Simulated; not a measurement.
# Nb4, PBEsol with spin-orbit coupling: a self-consistent calculation at fixed positions

Program: an electronic-structure code (development build), plane waves with its own PAW datasets. The cell is strained, with displaced atoms. It was generated, and needn't be a real material.

## Input

Lengths are in Å, energies in eV and positions fractional. Keys for the starting density, mixing and convergence are left out.

```yaml
crystal:
  lattice:
    - [0.069181, 3.311351, 3.249733]
    - [4.897985, -1.661036, 1.733997]
    - [1.638811, 1.739441, -1.674041]
  atoms:
    - { symbol: Nb, position: [0.976391, 0.028193, 0.890224], spin: 1, spin_axis: [0.56165, 0.59614, -0.57373] }
    - { symbol: Nb, position: [0.954753, 0.505783, 0.504365], spin: 1, spin_axis: [0.56165, 0.59614, -0.57373] }
    - { symbol: Nb, position: [0.465735, 0.224395, 0.268894], spin: 1, spin_axis: [0.56165, 0.59614, -0.57373] }
    - { symbol: Nb, position: [0.474864, 0.763728, 0.680491], spin: 1, spin_axis: [0.56165, 0.59614, -0.57373] }
kpoints:
  mp_grid: { grid: [4, 4, 6], shift: [0.0, 0.0, 0.0] }
magnetization:
  noncollinear: true
  spin_orbit: true
scf:
  occupations: { method: fermi_dirac }
hamiltonian:
  pseudopotentials: { kind: paw_fr }
  xc: pbesol
basis:
  ecutwfc: 420
```

## Result

- Free energy: -17985.2315 eV per cell, -4496.3079 eV per atom (its zero depends on the PAW datasets)
- Energy extrapolated to zero smearing: -17985.1391 eV per cell
- Valence electrons: 52
- k-points at the start of the run: 96
- Spin: spinor wavefunctions, with every site's spin moment under 0.01 μB

Electrons near each atom are the smooth valence density's integral over a sphere (radii in Å: Nb 1.40). The spheres may overlap, only waves up to 11 Å⁻¹ are summed, and the values aren't ionic charges.

| Atom | Electrons |
|---|---|
| Nb 1 | 11.53 |
| Nb 2 | 11.49 |
| Nb 3 | 11.52 |
| Nb 4 | 11.55 |

Long-wave Fourier components of the smooth valence density, as its integral over the cell times exp(-iG·r), in electrons:

| h k l | d, Å | Re | Im |
|---|---|---|---|
| 0 1 0 | 5.400 | 2.43 | -1.37 |
| 1 0 0 | 4.637 | -0.16 | 0.57 |
| 1 1 0 | 3.543 | -2.16 | -2.79 |
| 1 -1 0 | 3.493 | -1.53 | -0.17 |
| 0 0 1 | 2.888 | -5.04 | 3.78 |
| 0 1 1 | 2.709 | -0.43 | 0.27 |
| 0 2 0 | 2.700 | 0.01 | -3.36 |
| 1 0 1 | 2.485 | 0.89 | 3.47 |
| 1 0 -1 | 2.419 | 2.60 | -4.10 |
| 0 1 -1 | 2.410 | 17.6 | -5.06 |
| 1 1 1 | 2.376 | 17.9 | 7.84 |
| 1 2 0 | 2.348 | 18.6 | 2.44 |
| 1 -2 0 | 2.319 | 17.9 | 5.00 |
| 2 0 0 | 2.319 | 17.4 | 7.43 |

This state isn't known to be the ground state.
